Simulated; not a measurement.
# Cs2Er2Te6Zn2, PBE: a self-consistent calculation at fixed positions

Program: an electronic-structure code (development build), plane waves with its own PAW datasets. The cell is a crystal's, with a point defect. It was generated, and needn't be a real material.

## Input

Lengths are in Å, energies in eV and positions fractional. Keys for the starting density, mixing and convergence are left out.

```yaml
crystal:
  lattice:
    - [4.408901, 0.015036, -0.009292]
    - [2.175646, -8.431214, 0.01271]
    - [0.024579, 0.023965, -11.699354]
  atoms:
    - { symbol: Cs, position: [0.771956, 0.495616, 0.740407] }
    - { symbol: Cs, position: [0.232301, 0.47613, 0.256734] }
    - { symbol: Er, position: [0.006494, 0.99735, 0.003861], spin: 3.0 }
    - { symbol: Er, position: [0.963864, 0.012454, 0.500778], spin: -3.0 }
    - { symbol: Te, position: [0.474713, 0.072392, 0.752734] }
    - { symbol: Zn, position: [0.529126, 0.923445, 0.249314] }
    - { symbol: Te, position: [0.366942, 0.253448, 0.933894] }
    - { symbol: Te, position: [0.62221, 0.759944, 0.440304] }
    - { symbol: Te, position: [0.642277, 0.755552, 0.04524] }
    - { symbol: Zn, position: [0.352087, 0.241072, 0.547166] }
    - { symbol: Te, position: [0.025963, 0.903563, 0.745014] }
    - { symbol: Te, position: [0.939011, 0.126374, 0.251637] }
kpoints:
  mp_grid: { grid: [4, 2, 2], shift: [0.5, 0.0, 0.5] }
magnetization:
  spin_polarized: true
scf:
  occupations: { method: methfessel_paxton, width: 0.2692 }
hamiltonian:
  pseudopotentials: { kind: paw }
  xc: pbe
basis:
  ecutwfc: 420
```

## Result

- Free energy: -84040.3330 eV per cell, -7003.3611 eV per atom (its zero depends on the PAW datasets)
- Energy extrapolated to zero smearing: -84040.3075 eV per cell
- Valence electrons: 182
- k-points at the start of the run: 8
- Spin: collinear
- Total spin moment of the cell: about 0.1 μB

Electrons near each atom are the smooth valence density's integral over a sphere (radii in Å: Cs 1.40, Er 1.40, Te 1.40, Zn 1.40). The spheres may overlap, only waves up to 11 Å⁻¹ are summed, and the values aren't ionic charges. The spin moments are the program's own, from other spheres that don't overlap.

| Atom | Electrons | Spin moment, μB |
|---|---|---|
| Cs 1 | 6.68 | 0.00 |
| Cs 2 | 6.69 | 0.00 |
| Er 3 | 19.91 | 2.45 |
| Er 4 | 19.92 | -2.43 |
| Te 5 | 14.33 | 0.00 |
| Zn 6 | 11.13 | 0.00 |
| Te 7 | 14.24 | 0.01 |
| Te 8 | 14.18 | 0.00 |
| Te 9 | 14.18 | 0.00 |
| Zn 10 | 11.08 | 0.01 |
| Te 11 | 14.36 | 0.00 |
| Te 12 | 14.20 | 0.00 |

Long-wave Fourier components of the smooth valence density, as its integral over the cell times exp(-iG·r), in electrons:

| h k l | d, Å | Re | Im |
|---|---|---|---|
| 0 0 1 | 11.699 | 2.19 | 2.79 |
| 0 1 0 | 8.438 | 73.4 | -2.47 |
| 0 1 -1 | 6.857 | -11.2 | -4.05 |
| 0 1 1 | 6.831 | 9.73 | 3.48 |
| 0 0 2 | 5.850 | 14.0 | 4.54 |
| 0 1 -2 | 4.817 | 5.94 | 6.93 |
| 0 1 2 | 4.798 | 11.5 | 4.29 |
| 1 0 0 | 4.273 | 6.89 | 6.69 |
| 1 1 0 | 4.259 | -1.76 | 1.23 |
| 0 2 0 | 4.219 | 14.9 | -0.72 |
| 1 0 1 | 4.020 | 10.5 | -5.16 |
| 1 0 -1 | 4.007 | -12.9 | -2.76 |
| 1 1 1 | 4.006 | -17.7 | -1.67 |
| 1 1 -1 | 3.998 | 14.8 | 1.61 |

This state isn't known to be the ground state. An open f shell has many self-consistent states, and a run often ends in a higher one.
